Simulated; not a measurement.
# Zr2Ge2Te8, PBE: a self-consistent calculation at fixed positions

Program: an electronic-structure code (development build), plane waves with its own PAW datasets. The cell is strained, with displaced atoms. It was generated, and needn't be a real material.

## Input

Lengths are in Å, energies in eV and positions fractional. Keys for the starting density, mixing and convergence are left out.

```yaml
crystal:
  lattice:
    - [3.923678, -0.046128, 0.057102]
    - [2.054165, -7.850097, -0.00353]
    - [-0.157781, -0.04429, -10.846933]
  atoms:
    - { symbol: Zr, position: [0.359388, 0.289122, 0.247811] }
    - { symbol: Zr, position: [0.626726, 0.673997, 0.733766] }
    - { symbol: Ge, position: [0.230259, 0.547039, 0.035262] }
    - { symbol: Ge, position: [0.828083, 0.475597, 0.527008] }
    - { symbol: Te, position: [0.002313, 0.019328, 0.239059] }
    - { symbol: Te, position: [0.955559, 0.965262, 0.772493] }
    - { symbol: Te, position: [0.960068, 0.187433, 0.031089] }
    - { symbol: Te, position: [0.131035, 0.828989, 0.537559] }
    - { symbol: Te, position: [0.69688, 0.540999, 0.29045] }
    - { symbol: Te, position: [0.254448, 0.44772, 0.774898] }
    - { symbol: Te, position: [0.415056, 0.253592, 0.4972] }
    - { symbol: Te, position: [0.563734, 0.780284, 0.983532] }
kpoints:
  mp_grid: { grid: [5, 3, 2], shift: [0.5, 0.0, 0.0] }
magnetization:
  spin_polarized: false
scf:
  occupations: { method: fermi_dirac }
  lower_state_search: "off"
hamiltonian:
  pseudopotentials: { kind: paw }
  xc: pbe
basis:
  ecutwfc: 420
```

## Result

- Free energy: -72801.0150 eV per cell, -6066.7513 eV per atom (its zero depends on the PAW datasets)
- Energy extrapolated to zero smearing: -72800.9895 eV per cell
- Valence electrons: 180
- k-points at the start of the run: 16
- Spin: not polarised

Electrons near each atom are the smooth valence density's integral over a sphere (radii in Å: Zr 1.40, Ge 1.40, Te 1.40). The spheres may overlap, only waves up to 11 Å⁻¹ are summed, and the values aren't ionic charges.

| Atom | Electrons |
|---|---|
| Zr 1 | 10.13 |
| Zr 2 | 10.18 |
| Ge 3 | 12.70 |
| Ge 4 | 12.96 |
| Te 5 | 14.20 |
| Te 6 | 14.10 |
| Te 7 | 14.13 |
| Te 8 | 14.07 |
| Te 9 | 14.27 |
| Te 10 | 14.31 |
| Te 11 | 14.27 |
| Te 12 | 14.18 |

Long-wave Fourier components of the smooth valence density, as its integral over the cell times exp(-iG·r), in electrons:

| h k l | d, Å | Re | Im |
|---|---|---|---|
| 0 0 1 | 10.843 | 0.64 | 1.36 |
| 0 1 0 | 7.825 | -17.1 | 0.45 |
| 0 1 1 | 6.372 | -14.3 | 5.10 |
| 0 1 -1 | 6.319 | 27.9 | 7.30 |
| 0 0 2 | 5.422 | 4.11 | -6.93 |
| 0 1 2 | 4.475 | -5.95 | -1.51 |
| 0 1 -2 | 4.438 | -4.89 | 3.15 |
| 0 2 0 | 3.913 | 12.4 | 4.17 |
| 1 1 0 | 3.825 | 15.6 | -3.03 |
| 1 0 0 | 3.783 | 12.7 | -6.03 |
| 0 2 1 | 3.691 | -16.5 | -18.6 |
| 0 2 -1 | 3.670 | 14.6 | -18.1 |
| 1 1 -1 | 3.638 | 14.3 | -0.25 |
| 0 0 3 | 3.614 | -2.82 | 1.65 |

This state isn't known to be the ground state.
